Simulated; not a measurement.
# As6Sr2, PBE: a self-consistent calculation at fixed positions

Program: an electronic-structure code (development build), plane waves with its own PAW datasets. The cell is a known structure type with other elements put in, at an estimated volume. It was generated, and needn't be a real material.

## Input

Lengths are in Å, energies in eV and positions fractional. Keys for the starting density, mixing and convergence are left out.

```yaml
crystal:
  lattice:
    - [4.756767, 3.768597, 0.0]
    - [4.756767, -3.768597, 0.0]
    - [2.341753, 0.0, -5.398536]
  atoms:
    - { symbol: As, position: [0.0105, 0.0105, 0.6906] }
    - { symbol: As, position: [0.9895, 0.9895, 0.3094] }
    - { symbol: Sr, position: [0.3382, 0.3382, 0.8523] }
    - { symbol: Sr, position: [0.6618, 0.6618, 0.1477] }
    - { symbol: As, position: [0.3964, 0.8844, 0.6795] }
    - { symbol: As, position: [0.1156, 0.6036, 0.3205] }
    - { symbol: As, position: [0.6036, 0.1156, 0.3205] }
    - { symbol: As, position: [0.8844, 0.3964, 0.6795] }
kpoints:
  mp_grid: { grid: [3, 3, 4], shift: [0.5, 0.5, 0.0] }
magnetization:
  spin_polarized: false
scf:
  occupations: { method: cold, width: 0.0381 }
  lower_state_search: "off"
hamiltonian:
  pseudopotentials: { kind: paw }
  xc: pbe
basis:
  ecutwfc: 420
```

## Result

- Free energy: -36228.8252 eV per cell, -4528.6032 eV per atom (its zero depends on the PAW datasets)
- Energy extrapolated to zero smearing: -36228.8252 eV per cell
- Valence electrons: 110
- k-points at the start of the run: 14
- Spin: not polarised

Electrons near each atom are the smooth valence density's integral over a sphere (radii in Å: As 1.40, Sr 1.40). The spheres may overlap, only waves up to 11 Å⁻¹ are summed, and the values aren't ionic charges.

| Atom | Electrons |
|---|---|
| As 1 | 14.43 |
| As 2 | 14.43 |
| Sr 3 | 8.05 |
| Sr 4 | 8.05 |
| As 5 | 14.34 |
| As 6 | 14.34 |
| As 7 | 14.34 |
| As 8 | 14.34 |

Long-wave Fourier components of the smooth valence density, as its integral over the cell times exp(-iG·r), in electrons:

| h k l | d, Å | Re | Im |
|---|---|---|---|
| 1 0 0 | 5.705 | 17.0 | 0.00 |
| 0 1 0 | 5.705 | 17.0 | 0.00 |
| 0 0 1 | 5.399 | -22.8 | 0.00 |
| 0 1 1 | 4.557 | -3.22 | 0.00 |
| 1 0 1 | 4.557 | -3.22 | 0.00 |
| 1 1 0 | 4.364 | 8.94 | 0.00 |
| 1 1 1 | 4.342 | 28.5 | 0.00 |
| 1 -1 0 | 3.769 | -11.3 | 0.00 |
| 0 1 -1 | 3.494 | -18.4 | 0.00 |
| 1 0 -1 | 3.494 | -18.4 | 0.00 |
| 1 -1 1 | 3.090 | 15.8 | 0.00 |
| 1 -1 -1 | 3.090 | 15.8 | 0.00 |
| 1 2 1 | 2.894 | 1.01 | 0.00 |
| 2 1 1 | 2.894 | 1.01 | 0.00 |

This state isn't known to be the ground state.
